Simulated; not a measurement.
# La4S8H4, PBE: a self-consistent calculation at fixed positions

Program: an electronic-structure code (development build), plane waves with its own PAW datasets. The cell is a slab in vacuum. It was generated, and needn't be a real material.

## Input

Lengths are in Å, energies in eV and positions fractional. Keys for the starting density, mixing and convergence are left out.

```yaml
crystal:
  lattice:
    - [7.040456, 0.0, 0.0]
    - [0.074069, -7.4046, 0.0]
    - [0.0, 0.0, 13.725155]
  atoms:
    - { symbol: La, position: [0.06481, 0.042257, 0.233917] }
    - { symbol: La, position: [0.115635, 0.558493, 0.405954] }
    - { symbol: La, position: [0.626533, 0.944975, 0.404632] }
    - { symbol: La, position: [0.589747, 0.450785, 0.235142] }
    - { symbol: S, position: [0.681345, 0.62818, 0.047276] }
    - { symbol: S, position: [0.7393, 0.11103, 0.12532] }
    - { symbol: S, position: [0.231524, 0.397856, 0.128469] }
    - { symbol: S, position: [0.222217, 0.884885, 0.071767] }
    - { symbol: H, position: [0.4496, 0.167062, 0.057595] }
    - { symbol: H, position: [0.992066, 0.649655, 0.126309] }
    - { symbol: H, position: [0.513182, 0.81775, 0.127031] }
    - { symbol: H, position: [0.927981, 0.351598, 0.053168] }
    - { symbol: S, position: [0.358562, 0.184313, 0.356794] }
    - { symbol: S, position: [0.897891, 0.74194, 0.286666] }
    - { symbol: S, position: [0.363113, 0.76161, 0.287864] }
    - { symbol: S, position: [0.866582, 0.26973, 0.345455] }
kpoints:
  mp_grid: { grid: [3, 3, 1], shift: [0.0, 0.0, 0.0] }
magnetization:
  spin_polarized: false
scf:
  occupations: { method: fermi_dirac }
  lower_state_search: "off"
hamiltonian:
  pseudopotentials: { kind: paw }
  xc: pbe
basis:
  ecutwfc: 420
```

## Result

- Free energy: -32286.4665 eV per cell, -2017.9042 eV per atom (its zero depends on the PAW datasets)
- Energy extrapolated to zero smearing: -32286.3787 eV per cell
- Valence electrons: 96
- k-points at the start of the run: 5
- Spin: not polarised

Electrons near each atom are the smooth valence density's integral over a sphere (radii in Å: La 1.40, S 1.32, H 0.66). The spheres may overlap, only waves up to 11 Å⁻¹ are summed, and the values aren't ionic charges.

| Atom | Electrons |
|---|---|
| La 1 | 8.33 |
| La 2 | 8.20 |
| La 3 | 8.20 |
| La 4 | 8.15 |
| S 5 | 4.95 |
| S 6 | 5.09 |
| S 7 | 5.03 |
| S 8 | 5.02 |
| H 9 | 0.38 |
| H 10 | 0.40 |
| H 11 | 0.42 |
| H 12 | 0.38 |
| S 13 | 5.35 |
| S 14 | 5.45 |
| S 15 | 5.34 |
| S 16 | 5.42 |

Long-wave Fourier components of the smooth valence density, as its integral over the cell times exp(-iG·r), in electrons:

| h k l | d, Å | Re | Im |
|---|---|---|---|
| 0 0 1 | 13.725 | -2.01 | -67.5 |
| 0 1 0 | 7.405 | 1.74 | 2.21 |
| 1 0 0 | 7.040 | 0.98 | 0.40 |
| 0 0 2 | 6.863 | -14.6 | 7.65 |
| 0 1 1 | 6.517 | -1.98 | -1.54 |
| 0 1 -1 | 6.517 | -0.22 | 2.00 |
| 1 0 1 | 6.264 | -1.52 | -1.28 |
| 1 0 -1 | 6.264 | -1.21 | 2.22 |
| 1 1 0 | 5.128 | 1.82 | 0.71 |
| 1 -1 0 | 5.077 | -1.07 | 1.33 |
| 0 1 2 | 5.033 | -3.16 | 4.63 |
| 0 1 -2 | 5.033 | 1.39 | 3.15 |
| 1 0 2 | 4.914 | -3.04 | 0.80 |
| 1 0 -2 | 4.914 | -1.93 | -0.46 |

This state isn't known to be the ground state.
